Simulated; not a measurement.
# As2SrRu2, PBE with spin-orbit coupling: a self-consistent calculation at fixed positions

Program: an electronic-structure code (development build), plane waves with its own PAW datasets. The cell is a known structure type with other elements put in, at an estimated volume. It was generated, and needn't be a real material.

## Input

Lengths are in Å, energies in eV and positions fractional. Keys for the starting density, mixing and convergence are left out.

```yaml
crystal:
  lattice:
    - [0.0, 4.174678, 0.0]
    - [4.174678, 0.0, 0.0]
    - [2.087339, 2.087339, -5.763085]
  atoms:
    - { symbol: As, position: [0.375, 0.375, 0.25] }
    - { symbol: As, position: [0.625, 0.625, 0.75] }
    - { symbol: Sr, position: [0.0, 0.0, 0.0] }
    - { symbol: Ru, position: [0.75, 0.25, 0.5], spin: 2, spin_axis: [0.32236, 0.32236, -0.89004] }
    - { symbol: Ru, position: [0.25, 0.75, 0.5], spin: 2, spin_axis: [0.32236, 0.32236, -0.89004] }
kpoints:
  mp_grid: { grid: [5, 5, 3], shift: [0.0, 0.0, 0.0] }
magnetization:
  noncollinear: true
  spin_orbit: true
scf:
  occupations: { method: fermi_dirac }
hamiltonian:
  pseudopotentials: { kind: paw_fr }
  xc: pbe
basis:
  ecutwfc: 420
```

## Result

- Free energy: -25020.7146 eV per cell, -5004.1429 eV per atom (its zero depends on the PAW datasets)
- Energy extrapolated to zero smearing: -25020.6626 eV per cell
- Valence electrons: 72
- k-points at the start of the run: 24
- Spin: spinor wavefunctions, with every site's spin moment under 0.01 μB

Electrons near each atom are the smooth valence density's integral over a sphere (radii in Å: As 1.40, Sr 1.40, Ru 1.40). The spheres may overlap, only waves up to 11 Å⁻¹ are summed, and the values aren't ionic charges.

| Atom | Electrons |
|---|---|
| As 1 | 14.30 |
| As 2 | 14.30 |
| Sr 3 | 8.06 |
| Ru 4 | 15.15 |
| Ru 5 | 15.15 |

Long-wave Fourier components of the smooth valence density, as its integral over the cell times exp(-iG·r), in electrons:

| h k l | d, Å | Re | Im |
|---|---|---|---|
| 0 0 1 | 5.763 | -20.0 | 0.00 |
| 0 1 0 | 3.925 | -10.4 | 0.00 |
| 0 1 1 | 3.925 | -10.4 | 0.00 |
| 1 0 0 | 3.925 | -10.4 | 0.00 |
| 1 0 1 | 3.925 | -10.4 | 0.00 |
| 1 1 1 | 2.952 | 5.37 | 0.00 |
| 1 -1 0 | 2.952 | 5.36 | 0.00 |
| 0 0 2 | 2.881 | 3.21 | 0.00 |
| 0 1 2 | 2.827 | 17.9 | 0.00 |
| 0 1 -1 | 2.827 | 17.9 | 0.00 |
| 1 0 2 | 2.827 | 17.9 | 0.00 |
| 1 0 -1 | 2.827 | 17.9 | 0.00 |
| 1 1 0 | 2.627 | 20.8 | 0.00 |
| 1 1 2 | 2.627 | 20.8 | 0.00 |

This state isn't known to be the ground state.
